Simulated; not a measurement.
# O4S, PBEsol: a self-consistent calculation at fixed positions

Program: an electronic-structure code (development build), plane waves with its own PAW datasets. The cell is a known structure type with other elements put in, at an estimated volume, with no exact symmetry. It was generated, and needn't be a real material.

## Input

Lengths are in Å, energies in eV and positions fractional. Keys for the starting density, mixing and convergence are left out.

```yaml
crystal:
  lattice:
    - [1.70046325, 2.83612799, -0.01901732]
    - [-1.66887693, 2.81789186, -0.03613261]
    - [0.02958838, -0.05504603, 5.86023144]
  atoms:
    - { symbol: O, position: [0.340329, 0.341685, 0.273618] }
    - { symbol: O, position: [0.66824, 0.7072, 0.707782] }
    - { symbol: S, position: [0.006742, 0.943459, 0.988102] }
    - { symbol: O, position: [0.355848, 0.327081, 0.648452] }
    - { symbol: O, position: [0.631297, 0.68699, 0.371453] }
kpoints:
  mp_grid: { grid: [6, 6, 3], shift: [0.0, 0.0, 0.0] }
magnetization:
  spin_polarized: false
scf:
  occupations: { method: fermi_dirac }
  lower_state_search: "off"
hamiltonian:
  pseudopotentials: { kind: paw }
  xc: pbesol
basis:
  ecutwfc: 420
```

## Result

- Free energy: -3108.9629 eV per cell, -621.7926 eV per atom (its zero depends on the PAW datasets)
- Energy extrapolated to zero smearing: -3108.8840 eV per cell
- Valence electrons: 30
- k-points at the start of the run: 56
- Spin: not polarised

Electrons near each atom are the smooth valence density's integral over a sphere (radii in Å: O 0.95, S 1.32). The spheres may overlap, only waves up to 11 Å⁻¹ are summed, and the values aren't ionic charges.

| Atom | Electrons |
|---|---|
| O 1 | 5.15 |
| O 2 | 5.19 |
| S 3 | 4.69 |
| O 4 | 5.21 |
| O 5 | 5.18 |

Long-wave Fourier components of the smooth valence density, as its integral over the cell times exp(-iG·r), in electrons:

| h k l | d, Å | Re | Im |
|---|---|---|---|
| 0 0 1 | 5.859 | -4.61 | 0.64 |
| 0 0 2 | 2.930 | -6.59 | -0.33 |
| 1 0 0 | 2.908 | -7.30 | -0.24 |
| 0 1 0 | 2.880 | -4.78 | 1.38 |
| 1 1 0 | 2.826 | -5.86 | 1.52 |
| 1 0 -1 | 2.606 | 7.58 | -0.90 |
| 1 0 1 | 2.604 | 3.85 | -0.28 |
| 0 1 -1 | 2.604 | 5.75 | -1.05 |
| 0 1 1 | 2.566 | 2.81 | 0.53 |
| 1 1 -1 | 2.565 | 3.92 | 2.03 |
| 1 1 1 | 2.527 | 5.08 | 0.07 |
| 0 1 -2 | 2.073 | 6.75 | 0.57 |
| 1 0 -2 | 2.065 | 6.62 | 0.52 |
| 1 0 2 | 2.063 | 1.90 | 0.82 |

This state isn't known to be the ground state.
